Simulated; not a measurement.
# Li2BO4, a composed functional: a self-consistent calculation at fixed positions

Program: an electronic-structure code (development build), plane waves with its own PAW datasets. The cell is a crystal's, with a point defect. It was generated, and needn't be a real material.

## Input

Lengths are in Å, energies in eV and positions fractional. Keys for the starting density, mixing and convergence are left out.

```yaml
crystal:
  lattice:
    - [0.043726, 4.143484, 0.012902]
    - [4.161619, 0.043726, 0.017921]
    - [2.088768, 2.083595, -3.238781]
  atoms:
    - { symbol: Li, position: [0.464669, 0.496879, 0.99358] }
    - { symbol: Li, position: [0.271505, 0.763913, 0.471876] }
    - { symbol: B, position: [0.982595, 0.003644, 0.977061] }
    - { symbol: O, position: [0.38249, 0.272009, 0.739233] }
    - { symbol: O, position: [0.712495, 0.095902, 0.268877] }
    - { symbol: O, position: [0.890234, 0.001241, 0.714742] }
    - { symbol: O, position: [0.046955, 0.61208, 0.254652] }
kpoints:
  mp_grid: { grid: [5, 5, 6], shift: [0.5, 0.0, 0.5] }
magnetization:
  spin_polarized: false
scf:
  occupations: { method: fermi_dirac }
  lower_state_search: "off"
hamiltonian:
  pseudopotentials: { kind: paw }
  xc: { exchange: slater, correlation: pbe }
basis:
  ecutwfc: 420
```

## Result

- Free energy: -2730.9627 eV per cell, -390.1375 eV per atom (its zero depends on the PAW datasets)
- Energy extrapolated to zero smearing: -2730.8590 eV per cell
- Valence electrons: 33
- k-points at the start of the run: 75
- Spin: not polarised

Electrons near each atom are the smooth valence density's integral over a sphere (radii in Å: Li 1.40, B 1.15, O 0.95). The spheres may overlap, only waves up to 11 Å⁻¹ are summed, and the values aren't ionic charges.

| Atom | Electrons |
|---|---|
| Li 1 | 3.89 |
| Li 2 | 3.98 |
| B 3 | 4.92 |
| O 4 | 5.49 |
| O 5 | 5.58 |
| O 6 | 5.62 |
| O 7 | 5.48 |

Long-wave Fourier components of the smooth valence density, as its integral over the cell times exp(-iG·r), in electrons:

| h k l | d, Å | Re | Im |
|---|---|---|---|
| 0 1 0 | 3.519 | 4.05 | -2.41 |
| 1 0 0 | 3.504 | 2.79 | 0.77 |
| 0 1 1 | 3.492 | 3.36 | 2.27 |
| 1 0 1 | 3.485 | 2.26 | -2.44 |
| 0 0 1 | 3.254 | -0.61 | -0.20 |
| 1 1 1 | 2.967 | 1.85 | 1.11 |
| 1 -1 0 | 2.905 | 0.57 | 1.81 |
| 1 1 0 | 2.204 | 3.81 | 10.9 |
| 1 1 2 | 2.181 | 4.06 | -9.99 |
| 1 -1 1 | 2.169 | 4.18 | 10.7 |
| 1 -1 -1 | 2.165 | 2.36 | -11.0 |
| 0 2 1 | 2.080 | -3.78 | -0.97 |
| 2 0 1 | 2.071 | -5.65 | 1.22 |
| 0 1 -1 | 1.930 | -5.27 | -3.45 |

This state isn't known to be the ground state.
